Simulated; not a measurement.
# RhCd, PBE: a self-consistent calculation at fixed positions

Program: an electronic-structure code (development build), plane waves with its own PAW datasets. The cell is a known structure type with other elements put in, then strained and with its atoms displaced. It was generated, and needn't be a real material.

## Input

Lengths are in Å, energies in eV and positions fractional. Keys for the starting density, mixing and convergence are left out.

```yaml
crystal:
  lattice:
    - [3.498044, -0.051951, -0.020509]
    - [-0.051951, 3.475334, -0.032499]
    - [-0.020509, -0.032499, 3.531605]
  atoms:
    - { symbol: Rh, position: [0.485447, 0.51329, 0.472526] }
    - { symbol: Cd, position: [0.966974, 0.994833, 0.014543] }
kpoints:
  mp_grid: { grid: [5, 5, 5], shift: [0.5, 0.5, 0.0] }
magnetization:
  spin_polarized: false
scf:
  occupations: { method: fermi_dirac }
  lower_state_search: "off"
hamiltonian:
  pseudopotentials: { kind: paw }
  xc: pbe
basis:
  ecutwfc: 420
```

## Result

- Free energy: -14656.8092 eV per cell, -7328.4046 eV per atom (its zero depends on the PAW datasets)
- Energy extrapolated to zero smearing: -14656.7687 eV per cell
- Valence electrons: 37
- k-points at the start of the run: 63
- Spin: not polarised

Electrons near each atom are the smooth valence density's integral over a sphere (radii in Å: Rh 1.40, Cd 1.40). The spheres may overlap, only waves up to 11 Å⁻¹ are summed, and the values aren't ionic charges.

| Atom | Electrons |
|---|---|
| Rh 1 | 15.84 |
| Cd 2 | 18.64 |

Long-wave Fourier components of the smooth valence density, as its integral over the cell times exp(-iG·r), in electrons:

| h k l | d, Å | Re | Im |
|---|---|---|---|
| 0 0 1 | 3.531 | 2.87 | -3.45 |
| 1 0 0 | 3.497 | 2.48 | 1.95 |
| 0 1 0 | 3.474 | 2.78 | 1.48 |
| 1 -1 0 | 2.502 | 20.3 | 3.59 |
| 0 1 -1 | 2.500 | 20.2 | -0.83 |
| 1 0 -1 | 2.500 | 20.1 | 2.70 |
| 1 0 1 | 2.470 | 20.0 | 3.64 |
| 0 1 1 | 2.453 | 20.2 | 0.11 |
| 1 1 0 | 2.428 | 19.7 | 2.77 |
| 1 -1 1 | 2.046 | 2.94 | -1.58 |
| 1 -1 -1 | 2.037 | 2.22 | 2.48 |
| 1 1 -1 | 2.021 | 2.13 | 4.17 |
| 1 1 1 | 1.981 | 2.54 | 0.17 |
| 0 0 2 | 1.766 | 12.8 | 0.42 |

This state isn't known to be the ground state.
